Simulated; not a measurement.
# YGe2Rh2, PBE: a self-consistent calculation at fixed positions

Program: an electronic-structure code (development build), plane waves with its own PAW datasets. The cell is strained, with displaced atoms. It was generated, and needn't be a real material.

## Input

Lengths are in Å, energies in eV and positions fractional. Keys for the starting density, mixing and convergence are left out.

```yaml
crystal:
  lattice:
    - [0.003389, 4.115767, -0.009036]
    - [4.158475, 0.003389, -0.023243]
    - [2.109843, 2.070817, -5.159492]
  atoms:
    - { symbol: "Y", position: [0.018396, 0.992631, 0.991402] }
    - { symbol: Ge, position: [0.35571, 0.366892, 0.251403] }
    - { symbol: Ge, position: [0.636291, 0.623142, 0.747964] }
    - { symbol: Rh, position: [0.746177, 0.250475, 0.502845] }
    - { symbol: Rh, position: [0.250391, 0.753934, 0.499941] }
kpoints:
  mp_grid: { grid: [5, 5, 4], shift: [0.0, 0.0, 0.5] }
magnetization:
  spin_polarized: false
scf:
  occupations: { method: fermi_dirac }
  lower_state_search: "off"
hamiltonian:
  pseudopotentials: { kind: paw }
  xc: pbe
basis:
  ecutwfc: 420
```

## Result

- Free energy: -25248.7863 eV per cell, -5049.7573 eV per atom (its zero depends on the PAW datasets)
- Energy extrapolated to zero smearing: -25248.7473 eV per cell
- Valence electrons: 73
- k-points at the start of the run: 50
- Spin: not polarised

Electrons near each atom are the smooth valence density's integral over a sphere (radii in Å: Y 1.40, Ge 1.40, Rh 1.40). The spheres may overlap, only waves up to 11 Å⁻¹ are summed, and the values aren't ionic charges.

| Atom | Electrons |
|---|---|
| Y 1 | 8.85 |
| Ge 2 | 13.44 |
| Ge 3 | 13.47 |
| Rh 4 | 16.51 |
| Rh 5 | 16.51 |

Long-wave Fourier components of the smooth valence density, as its integral over the cell times exp(-iG·r), in electrons:

| h k l | d, Å | Re | Im |
|---|---|---|---|
| 0 0 1 | 5.143 | -20.9 | 0.70 |
| 0 1 1 | 3.870 | -9.01 | 0.16 |
| 0 1 0 | 3.840 | -8.21 | -0.16 |
| 1 0 1 | 3.827 | -9.96 | -0.87 |
| 1 0 0 | 3.816 | -7.61 | -1.13 |
| 1 1 1 | 2.928 | 2.92 | 1.29 |
| 1 -1 0 | 2.923 | 2.94 | -1.46 |
| 0 1 2 | 2.660 | 17.0 | 1.15 |
| 1 0 2 | 2.640 | 16.2 | 0.30 |
| 0 1 -1 | 2.631 | 17.0 | 0.35 |
| 1 0 -1 | 2.629 | 18.6 | -0.42 |
| 0 0 2 | 2.571 | 4.98 | 0.07 |
| 1 1 2 | 2.556 | 24.2 | -0.12 |
| 1 -1 -1 | 2.546 | 20.9 | -0.27 |

This state isn't known to be the ground state.
